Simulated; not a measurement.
# Tl4V2O7, PBE: a self-consistent calculation at fixed positions

Program: an electronic-structure code (development build), plane waves with its own PAW datasets. The cell is disordered. It was generated, and needn't be a real material.

## Input

Lengths are in Å, energies in eV and positions fractional. Keys for the starting density, mixing and convergence are left out.

```yaml
crystal:
  lattice:
    - [5.838125, -0.410979, -0.457289]
    - [0.535409, 6.323385, -0.155529]
    - [1.129605, 0.119446, 6.319159]
  atoms:
    - { symbol: Tl, position: [0.548709, 0.267117, 0.310468] }
    - { symbol: Tl, position: [0.122392, 0.086396, 0.140172] }
    - { symbol: Tl, position: [0.404729, 0.644805, 0.012714] }
    - { symbol: Tl, position: [0.4923, 0.080842, 0.761304] }
    - { symbol: V, position: [0.961252, 0.550567, 0.260565] }
    - { symbol: V, position: [0.107419, 0.770866, 0.659254] }
    - { symbol: O, position: [0.387201, 0.918821, 0.383398] }
    - { symbol: O, position: [0.37287, 0.44351, 0.643524] }
    - { symbol: O, position: [0.119707, 0.393153, 0.876266] }
    - { symbol: O, position: [0.725369, 0.964955, 0.10655] }
    - { symbol: O, position: [0.752333, 0.788662, 0.869256] }
    - { symbol: O, position: [0.544829, 0.655015, 0.366149] }
    - { symbol: O, position: [0.654658, 0.619667, 0.640208] }
kpoints:
  mp_grid: { grid: [3, 3, 3], shift: [0.0, 0.5, 0.5] }
magnetization:
  spin_polarized: false
scf:
  occupations: { method: fermi_dirac }
  lower_state_search: "off"
hamiltonian:
  pseudopotentials: { kind: paw }
  xc: pbe
basis:
  ecutwfc: 420
```

## Result

- Free energy: -55547.5417 eV per cell, -4272.8878 eV per atom (its zero depends on the PAW datasets)
- Energy extrapolated to zero smearing: -55547.2479 eV per cell
- Valence electrons: 120
- k-points at the start of the run: 14
- Spin: not polarised

Electrons near each atom are the smooth valence density's integral over a sphere (radii in Å: Tl 1.40, V 1.40, O 0.95). The spheres may overlap, only waves up to 11 Å⁻¹ are summed, and the values aren't ionic charges.

| Atom | Electrons |
|---|---|
| Tl 1 | 11.23 |
| Tl 2 | 11.21 |
| Tl 3 | 11.23 |
| Tl 4 | 11.21 |
| V 5 | 11.45 |
| V 6 | 11.43 |
| O 7 | 5.38 |
| O 8 | 5.33 |
| O 9 | 5.34 |
| O 10 | 5.37 |
| O 11 | 5.39 |
| O 12 | 5.32 |
| O 13 | 5.28 |

Long-wave Fourier components of the smooth valence density, as the integral over the cell of the density times exp(-iG·r), in electrons:

| h k l | d, Å | Re | Im |
|---|---|---|---|
| 0 0 1 | 6.390 | 5.10 | -5.04 |
| 0 1 0 | 6.347 | -3.48 | 14.0 |
| 1 0 0 | 5.842 | -15.7 | -9.28 |
| 1 0 1 | 4.536 | 12.8 | -5.43 |
| 0 1 1 | 4.521 | -3.38 | -0.88 |
| 0 1 -1 | 4.486 | 16.0 | -3.41 |
| 1 1 0 | 4.331 | -7.31 | 4.92 |
| 1 -1 0 | 4.266 | -0.79 | -5.74 |
| 1 0 -1 | 4.118 | 1.21 | 3.19 |
| 1 1 1 | 3.721 | -16.5 | -5.12 |
| 1 -1 1 | 3.661 | 4.67 | 22.8 |
| 1 1 -1 | 3.463 | 7.81 | 0.57 |
| 1 -1 -1 | 3.445 | 9.15 | 17.4 |
| 0 0 2 | 3.195 | -20.1 | -4.03 |

This state isn't known to be the ground state.
